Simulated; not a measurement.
# Bi2Se2CdO6, PBE: a self-consistent calculation at fixed positions

Program: an electronic-structure code (development build), plane waves with its own PAW datasets. The cell is a crystal's, with a point defect. It was generated, and needn't be a real material.

## Input

Lengths are in Å, energies in eV and positions fractional. Keys for the starting density, mixing and convergence are left out.

```yaml
crystal:
  lattice:
    - [5.535063, 0.072353, 0.112675]
    - [-2.704872, 4.936619, -0.003317]
    - [0.083138, -3.247323, 6.121903]
  atoms:
    - { symbol: Bi, position: [0.783256, 0.597302, 0.39331] }
    - { symbol: Se, position: [0.17513, 0.373491, 0.609278] }
    - { symbol: Cd, position: [0.015098, 0.992738, 0.980219] }
    - { symbol: Se, position: [0.643853, 0.24546, 0.868771] }
    - { symbol: Bi, position: [0.348899, 0.721051, 0.10705] }
    - { symbol: O, position: [0.751166, 0.027376, 0.78235] }
    - { symbol: O, position: [0.726481, 0.514184, 0.766728] }
    - { symbol: O, position: [0.263011, 0.028903, 0.793775] }
    - { symbol: O, position: [0.262309, 0.992471, 0.225986] }
    - { symbol: O, position: [0.734743, 0.026925, 0.239669] }
    - { symbol: O, position: [0.268269, 0.531437, 0.264578] }
kpoints:
  mp_grid: { grid: [4, 4, 3], shift: [0.0, 0.5, 0.0] }
magnetization:
  spin_polarized: false
scf:
  occupations: { method: fermi_dirac }
  lower_state_search: "off"
hamiltonian:
  pseudopotentials: { kind: paw }
  xc: pbe
basis:
  ecutwfc: 420
```

## Result

- Free energy: -47373.7934 eV per cell, -4306.7085 eV per atom (its zero depends on the PAW datasets)
- Energy extrapolated to zero smearing: -47373.7392 eV per cell
- Valence electrons: 118
- k-points at the start of the run: 24
- Spin: not polarised

Electrons near each atom are the smooth valence density's integral over a sphere (radii in Å: Bi 1.40, Se 1.40, Cd 1.40, O 0.95). The spheres may overlap, only waves up to 11 Å⁻¹ are summed, and the values aren't ionic charges.

| Atom | Electrons |
|---|---|
| Bi 1 | 12.36 |
| Se 2 | 14.62 |
| Cd 3 | 19.23 |
| Se 4 | 17.11 |
| Bi 5 | 14.57 |
| O 6 | 6.02 |
| O 7 | 5.64 |
| O 8 | 5.75 |
| O 9 | 5.94 |
| O 10 | 5.66 |
| O 11 | 5.82 |

Long-wave Fourier components of the smooth valence density, as its integral over the cell times exp(-iG·r), in electrons:

| h k l | d, Å | Re | Im |
|---|---|---|---|
| 0 0 1 | 6.152 | 20.1 | 5.95 |
| 1 0 0 | 4.777 | 7.67 | -1.68 |
| 0 1 -1 | 4.775 | 5.09 | -0.35 |
| 1 -1 0 | 4.602 | 5.26 | 0.42 |
| 0 1 0 | 4.415 | 7.27 | -5.93 |
| 1 -1 1 | 4.290 | 3.72 | -2.91 |
| 1 0 -1 | 4.238 | 8.39 | -2.88 |
| 1 0 1 | 3.434 | -8.63 | 3.02 |
| 0 1 -2 | 3.347 | -4.88 | -3.18 |
| 1 -1 -1 | 3.280 | -8.51 | -7.69 |
| 0 0 2 | 3.076 | -7.40 | 7.18 |
| 0 1 1 | 2.994 | 47.6 | 2.87 |
| 1 -1 2 | 2.958 | 43.7 | -0.18 |
| 1 0 -2 | 2.882 | 45.8 | -1.27 |

This state isn't known to be the ground state.
